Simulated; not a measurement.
# Pr2Tb2Se6, PBE: a self-consistent calculation at fixed positions

Program: an electronic-structure code (development build), plane waves with its own PAW datasets. The cell is a known structure type with other elements put in, at an estimated volume. It was generated, and needn't be a real material.

## Input

Lengths are in Å, energies in eV and positions fractional. Keys for the starting density, mixing and convergence are left out.

```yaml
crystal:
  lattice:
    - [4.00482954, 0.0, 0.0]
    - [2.00241477, -6.50234787, 0.0]
    - [0.0, 0.0, -9.83937411]
  atoms:
    - { symbol: Pr, position: [0.0, 0.0, 0.0], spin: 2.0 }
    - { symbol: Pr, position: [0.0, 0.0, 0.5], spin: 2.0 }
    - { symbol: Tb, position: [0.74821, 0.50358, 0.75], spin: 6.0 }
    - { symbol: Tb, position: [0.25179, 0.49642, 0.25], spin: 6.0 }
    - { symbol: Se, position: [0.08601, 0.82798, 0.75] }
    - { symbol: Se, position: [0.91399, 0.17202, 0.25] }
    - { symbol: Se, position: [0.35619, 0.28762, 0.93755] }
    - { symbol: Se, position: [0.64381, 0.71238, 0.43755] }
    - { symbol: Se, position: [0.64381, 0.71238, 0.06245] }
    - { symbol: Se, position: [0.35619, 0.28762, 0.56245] }
kpoints:
  mp_grid: { grid: [5, 3, 2], shift: [0.5, 0.5, 0.0] }
magnetization:
  spin_polarized: true
scf:
  occupations: { method: fermi_dirac }
hamiltonian:
  pseudopotentials: { kind: paw }
  xc: pbe
basis:
  ecutwfc: 420
```

## Result

- Free energy: -66588.5867 eV per cell, -6658.8587 eV per atom (its zero depends on the PAW datasets)
- Energy extrapolated to zero smearing: -66588.2782 eV per cell
- Valence electrons: 160
- k-points at the start of the run: 16 (the crystal's symmetry wasn't imposed)
- Spin: collinear
- Total spin moment of the cell: about 15.1 μB

Electrons near each atom are the smooth valence density's integral over a sphere (radii in Å: Pr 1.40, Tb 1.40, Se 1.40). The spheres may overlap, only waves up to 11 Å⁻¹ are summed, and the values aren't ionic charges. The spin moments are the program's own, from other spheres that don't overlap.

| Atom | Electrons | Spin moment, μB |
|---|---|---|
| Pr 1 | 10.57 | 1.80 |
| Pr 2 | 10.57 | 1.80 |
| Tb 3 | 16.62 | 5.73 |
| Tb 4 | 16.62 | 5.73 |
| Se 5 | 15.22 | -0.05 |
| Se 6 | 15.22 | -0.05 |
| Se 7 | 15.13 | -0.05 |
| Se 8 | 15.13 | -0.05 |
| Se 9 | 15.13 | -0.05 |
| Se 10 | 15.13 | -0.05 |

Long-wave Fourier components of the smooth valence density, as its integral over the cell times exp(-iG·r), in electrons:

| h k l | d, Å | Re | Im |
|---|---|---|---|
| 0 1 0 | 6.502 | -12.0 | 0.00 |
| 0 1 1 | 5.425 | -4.65 | 0.00 |
| 0 1 -1 | 5.425 | 4.65 | 0.00 |
| 0 0 2 | 4.920 | -0.70 | 0.00 |
| 0 1 2 | 3.923 | 22.3 | 0.00 |
| 0 1 -2 | 3.923 | 22.3 | 0.00 |
| 1 0 0 | 3.828 | 5.00 | 0.00 |
| 1 1 0 | 3.828 | 5.00 | 0.00 |
| 1 0 1 | 3.567 | 1.16 | 0.00 |
| 1 0 -1 | 3.567 | -1.16 | 0.00 |
| 1 1 1 | 3.567 | -1.16 | 0.00 |
| 1 1 -1 | 3.567 | 1.16 | 0.00 |
| 0 2 0 | 3.251 | -16.9 | 0.00 |
| 0 2 1 | 3.087 | -25.2 | 0.00 |

A later search on this cell and these settings reached a state 2.3 meV per atom lower, so the state above isn't the ground state. An open f shell has many self-consistent states, and a run often ends in a higher one.
